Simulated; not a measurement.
# FeNC2S2, a composed functional: a self-consistent calculation at fixed positions

Program: an electronic-structure code (development build), plane waves with its own PAW datasets. The cell is a crystal's, with a point defect. It was generated, and needn't be a real material.

## Input

Lengths are in Å, energies in eV and positions fractional. Keys for the starting density, mixing and convergence are left out.

```yaml
crystal:
  lattice:
    - [0.015041, 3.893584, 0.00986]
    - [5.415638, -1.9258, -0.00899]
    - [1.651557, -0.008852, -5.948915]
  atoms:
    - { symbol: Fe, position: [0.015289, 0.997614, 0.9988] }
    - { symbol: "N", position: [0.861105, 0.713026, 0.828383] }
    - { symbol: C, position: [0.761542, 0.504122, 0.767552] }
    - { symbol: C, position: [0.23877, 0.49887, 0.217654] }
    - { symbol: S, position: [0.630009, 0.254626, 0.736803] }
    - { symbol: S, position: [0.388026, 0.748504, 0.271498] }
kpoints:
  mp_grid: { grid: [5, 4, 3], shift: [0.0, 0.5, 0.5] }
magnetization:
  spin_polarized: false
scf:
  occupations: { method: fermi_dirac }
  lower_state_search: "off"
hamiltonian:
  pseudopotentials: { kind: paw }
  xc: { exchange: rpbe, correlation: pbe }
basis:
  ecutwfc: 420
```

## Result

- Free energy: -7178.1545 eV per cell, -1196.3591 eV per atom (its zero depends on the PAW datasets)
- Energy extrapolated to zero smearing: -7178.0159 eV per cell
- Valence electrons: 41
- k-points at the start of the run: 30
- Spin: not polarised

Electrons near each atom are the smooth valence density's integral over a sphere (radii in Å: Fe 1.40, N 1.02, C 1.06, S 1.32). The spheres may overlap, only waves up to 11 Å⁻¹ are summed, and the values aren't ionic charges.

| Atom | Electrons |
|---|---|
| Fe 1 | 15.12 |
| N 2 | 5.05 |
| C 3 | 4.92 |
| C 4 | 3.86 |
| S 5 | 6.13 |
| S 6 | 5.90 |

Long-wave Fourier components of the smooth valence density, as its integral over the cell times exp(-iG·r), in electrons:

| h k l | d, Å | Re | Im |
|---|---|---|---|
| 0 0 1 | 5.948 | 16.6 | 4.21 |
| 0 1 0 | 5.224 | 6.23 | 4.47 |
| 0 1 1 | 4.582 | 16.5 | 1.26 |
| 1 0 0 | 3.659 | 10.5 | 2.00 |
| 1 -1 0 | 3.638 | 9.92 | -4.22 |
| 0 1 -1 | 3.488 | 8.06 | 2.43 |
| 1 -1 -1 | 3.249 | 1.50 | -4.36 |
| 1 0 1 | 3.248 | 2.16 | 2.29 |
| 1 0 -1 | 2.999 | 23.0 | -2.16 |
| 1 -1 1 | 2.976 | 23.0 | -0.73 |
| 0 0 2 | 2.974 | 0.29 | 2.82 |
| 0 1 2 | 2.946 | 12.4 | -1.50 |
| 0 2 1 | 2.670 | 11.6 | -2.50 |
| 0 2 0 | 2.612 | 7.64 | -0.82 |

This state isn't known to be the ground state.
